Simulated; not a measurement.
# S8Mg2Sc4Se, r2SCAN: a self-consistent calculation at fixed positions

Program: an electronic-structure code (development build), plane waves with its own PAW datasets. The cell is a crystal's, with a point defect. It was generated, and needn't be a real material.

## Input

Lengths are in Å, energies in eV and positions fractional. Keys for the starting density, mixing and convergence are left out.

```yaml
crystal:
  lattice:
    - [0.008955, 5.481098, 5.497837]
    - [5.502693, 0.010961, 5.495831]
    - [5.523918, 5.500317, -0.010264]
  atoms:
    - { symbol: S, position: [0.367825, 0.382736, 0.397858] }
    - { symbol: S, position: [0.413266, 0.84692, 0.864831] }
    - { symbol: S, position: [0.398147, 0.374072, 0.842141] }
    - { symbol: S, position: [0.859572, 0.399337, 0.86483] }
    - { symbol: S, position: [0.872702, 0.360466, 0.387502] }
    - { symbol: S, position: [0.872358, 0.857127, 0.866907] }
    - { symbol: S, position: [0.407259, 0.850828, 0.380466] }
    - { symbol: S, position: [0.887172, 0.876662, 0.381318] }
    - { symbol: Mg, position: [0.999432, 0.014446, 0.004744] }
    - { symbol: Mg, position: [0.259529, 0.256465, 0.226914] }
    - { symbol: Sc, position: [0.622408, 0.619562, 0.640861] }
    - { symbol: Sc, position: [0.105245, 0.61992, 0.635449] }
    - { symbol: Sc, position: [0.634139, 0.620266, 0.132347] }
    - { symbol: Sc, position: [0.612539, 0.136542, 0.641917] }
    - { symbol: Se, position: [0.231552, 0.61368, 0.015801] }
kpoints:
  mp_grid: { grid: [3, 3, 3], shift: [0.0, 0.5, 0.5] }
magnetization:
  spin_polarized: false
scf:
  occupations: { method: fermi_dirac, width: 0.0608 }
  lower_state_search: "off"
hamiltonian:
  pseudopotentials: { kind: paw }
  xc: r2scan
total_charge: -2
basis:
  ecutwfc: 500
```

## Result

- Free energy: -25147.1547 eV per cell, -1676.4770 eV per atom (its zero depends on the PAW datasets)
- Energy extrapolated to zero smearing: -25147.1060 eV per cell
- Valence electrons: 130
- k-points at the start of the run: 14
- Spin: not polarised

Electrons near each atom are the smooth valence density's integral over a sphere (radii in Å: S 1.32, Mg 1.40, Sc 1.40, Se 1.40). The spheres may overlap, only waves up to 11 Å⁻¹ are summed, and the values aren't ionic charges.

| Atom | Electrons |
|---|---|
| S 1 | 5.44 |
| S 2 | 5.59 |
| S 3 | 5.68 |
| S 4 | 5.51 |
| S 5 | 5.43 |
| S 6 | 5.47 |
| S 7 | 5.42 |
| S 8 | 5.43 |
| Mg 9 | 9.03 |
| Mg 10 | 9.19 |
| Sc 11 | 9.58 |
| Sc 12 | 9.49 |
| Sc 13 | 9.44 |
| Sc 14 | 9.59 |
| Se 15 | 15.46 |

Long-wave Fourier components of the smooth valence density, as its integral over the cell times exp(-iG·r), in electrons:

| h k l | d, Å | Re | Im |
|---|---|---|---|
| 0 0 1 | 6.369 | 10.4 | 6.45 |
| 1 1 1 | 6.353 | 2.77 | 4.47 |
| 1 0 0 | 6.339 | -4.54 | -7.16 |
| 0 1 0 | 6.336 | -18.7 | 13.8 |
| 0 1 1 | 5.509 | -8.99 | 8.25 |
| 1 1 0 | 5.502 | 6.81 | 11.8 |
| 1 0 1 | 5.485 | -1.30 | -15.4 |
| 1 1 2 | 3.898 | 24.8 | 9.44 |
| 1 0 -1 | 3.897 | 18.5 | -10.2 |
| 1 2 1 | 3.889 | 2.98 | -0.77 |
| 0 1 -1 | 3.887 | 5.06 | 8.66 |
| 2 1 1 | 3.882 | 26.1 | -11.8 |
| 1 -1 0 | 3.876 | 6.84 | 7.79 |
| 0 1 2 | 3.328 | 6.93 | 23.8 |

This state isn't known to be the ground state.
